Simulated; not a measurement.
# Ir2Si2Tl, r2SCAN: a self-consistent calculation at fixed positions

Program: an electronic-structure code (development build), plane waves with its own PAW datasets. The cell is a known structure type with other elements put in, then strained and with its atoms displaced. It was generated, and needn't be a real material.

## Input

Lengths are in Å, energies in eV and positions fractional. Keys for the starting density, mixing and convergence are left out.

```yaml
crystal:
  lattice:
    - [0.00192, 4.219167, 0.004142]
    - [4.221404, 0.00192, -0.000483]
    - [2.112241, 2.105581, -5.046709]
  atoms:
    - { symbol: Ir, position: [0.658161, 0.208662, 0.553451] }
    - { symbol: Ir, position: [0.151927, 0.673299, 0.545697] }
    - { symbol: Si, position: [0.370957, 0.336346, 0.254798] }
    - { symbol: Si, position: [0.613521, 0.654429, 0.782655] }
    - { symbol: Tl, position: [0.000292, 0.028851, 0.965684] }
kpoints:
  mp_grid: { grid: [5, 5, 4], shift: [0.0, 0.0, 0.0] }
magnetization:
  spin_polarized: false
scf:
  occupations: { method: fermi_dirac }
  lower_state_search: "off"
hamiltonian:
  pseudopotentials: { kind: paw }
  xc: r2scan
basis:
  ecutwfc: 500
```

## Result

- Free energy: -36634.0517 eV per cell, -7326.8103 eV per atom (its zero depends on the PAW datasets)
- Energy extrapolated to zero smearing: -36634.0167 eV per cell
- Valence electrons: 55
- k-points at the start of the run: 51
- Spin: not polarised

Electrons near each atom are the smooth valence density's integral over a sphere (radii in Å: Ir 1.40, Si 1.40, Tl 1.40). The spheres may overlap, only waves up to 11 Å⁻¹ are summed, and the values aren't ionic charges.

| Atom | Electrons |
|---|---|
| Ir 1 | 16.17 |
| Ir 2 | 16.14 |
| Si 3 | 3.48 |
| Si 4 | 4.18 |
| Tl 5 | 11.33 |

Long-wave Fourier components of the smooth valence density, as its integral over the cell times exp(-iG·r), in electrons:

| h k l | d, Å | Re | Im |
|---|---|---|---|
| 0 0 1 | 5.048 | -16.2 | 10.7 |
| 1 0 0 | 3.896 | 6.47 | 0.18 |
| 0 1 1 | 3.895 | 8.75 | 0.76 |
| 0 1 0 | 3.894 | 4.07 | -2.56 |
| 1 0 1 | 3.890 | 4.71 | 1.70 |
| 1 1 1 | 2.986 | -6.62 | -12.0 |
| 1 -1 0 | 2.983 | -10.5 | -3.19 |
| 1 0 -1 | 2.634 | 6.63 | -1.07 |
| 0 1 2 | 2.632 | 3.63 | 1.97 |
| 0 1 -1 | 2.631 | 7.61 | -1.17 |
| 1 0 2 | 2.629 | 7.32 | 2.23 |
| 1 1 0 | 2.571 | 14.7 | 12.8 |
| 1 -1 -1 | 2.570 | 20.4 | 8.41 |
| 1 1 2 | 2.568 | 21.5 | 6.98 |

This state isn't known to be the ground state.
